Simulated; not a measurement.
# S8Mg2In4, a composed functional: a self-consistent calculation at fixed positions

Program: an electronic-structure code (development build), plane waves with its own PAW datasets. The cell is a crystal's, with a point defect. It was generated, and needn't be a real material.

## Input

Lengths are in Å, energies in eV and positions fractional. Keys for the starting density, mixing and convergence are left out.

```yaml
crystal:
  lattice:
    - [-0.185554, 5.273793, 5.275426]
    - [5.373196, -0.196071, 5.285943]
    - [5.354618, 5.265732, -0.177492]
  atoms:
    - { symbol: S, position: [0.002025, 0.003934, 0.012856] }
    - { symbol: Mg, position: [0.251316, 0.259801, 0.244814] }
    - { symbol: In, position: [0.616915, 0.635997, 0.625] }
    - { symbol: In, position: [0.13363, 0.61042, 0.599921] }
    - { symbol: In, position: [0.629454, 0.614046, 0.114274] }
    - { symbol: In, position: [0.628279, 0.118714, 0.630099] }
    - { symbol: S, position: [0.385324, 0.389381, 0.374306] }
    - { symbol: S, position: [0.412643, 0.86728, 0.853165] }
    - { symbol: S, position: [0.364135, 0.404086, 0.840666] }
    - { symbol: S, position: [0.850057, 0.406758, 0.872139] }
    - { symbol: Mg, position: [0.835288, 0.393064, 0.373608] }
    - { symbol: S, position: [0.891148, 0.869925, 0.852455] }
    - { symbol: S, position: [0.399545, 0.845962, 0.363633] }
    - { symbol: S, position: [0.86705, 0.864223, 0.418702] }
kpoints:
  mp_grid: { grid: [3, 3, 3], shift: [0.5, 0.5, 0.5] }
magnetization:
  spin_polarized: false
scf:
  occupations: { method: fermi_dirac }
  lower_state_search: "off"
hamiltonian:
  pseudopotentials: { kind: paw }
  xc: { exchange: r2scan, correlation: pbe }
total_charge: -1
basis:
  ecutwfc: 500
```

## Result

- Free energy: -33541.2500 eV per cell, -2395.8036 eV per atom (its zero depends on the PAW datasets)
- Energy extrapolated to zero smearing: -33541.1505 eV per cell
- Valence electrons: 121
- k-points at the start of the run: 14
- Spin: not polarised

Electrons near each atom are the smooth valence density's integral over a sphere (radii in Å: S 1.32, Mg 1.40, In 1.40). The spheres may overlap, only waves up to 11 Å⁻¹ are summed, and the values aren't ionic charges.

| Atom | Electrons |
|---|---|
| S 1 | 5.08 |
| Mg 2 | 9.00 |
| In 3 | 11.57 |
| In 4 | 11.49 |
| In 5 | 11.61 |
| In 6 | 11.55 |
| S 7 | 5.53 |
| S 8 | 5.45 |
| S 9 | 5.44 |
| S 10 | 5.40 |
| Mg 11 | 9.22 |
| S 12 | 5.27 |
| S 13 | 5.42 |
| S 14 | 5.43 |

Long-wave Fourier components of the smooth valence density, as its integral over the cell times exp(-iG·r), in electrons:

| h k l | d, Å | Re | Im |
|---|---|---|---|
| 0 1 0 | 6.318 | -17.9 | 7.18 |
| 1 0 0 | 6.298 | -11.9 | 12.4 |
| 0 0 1 | 6.289 | -16.1 | 5.58 |
| 1 1 1 | 6.017 | -13.9 | -9.81 |
| 0 1 1 | 5.452 | -4.49 | 4.15 |
| 1 1 0 | 5.365 | -3.03 | -3.58 |
| 1 0 1 | 5.362 | -3.82 | -4.22 |
| 1 -1 0 | 3.899 | 8.21 | 1.17 |
| 1 0 -1 | 3.886 | 7.99 | 0.62 |
| 0 1 -1 | 3.863 | 15.8 | -3.83 |
| 1 2 1 | 3.764 | 15.2 | 3.29 |
| 1 1 2 | 3.751 | 15.4 | 2.76 |
| 2 1 1 | 3.726 | 7.70 | -2.59 |
| 1 -1 -1 | 3.332 | 20.4 | 12.6 |

This state isn't known to be the ground state.
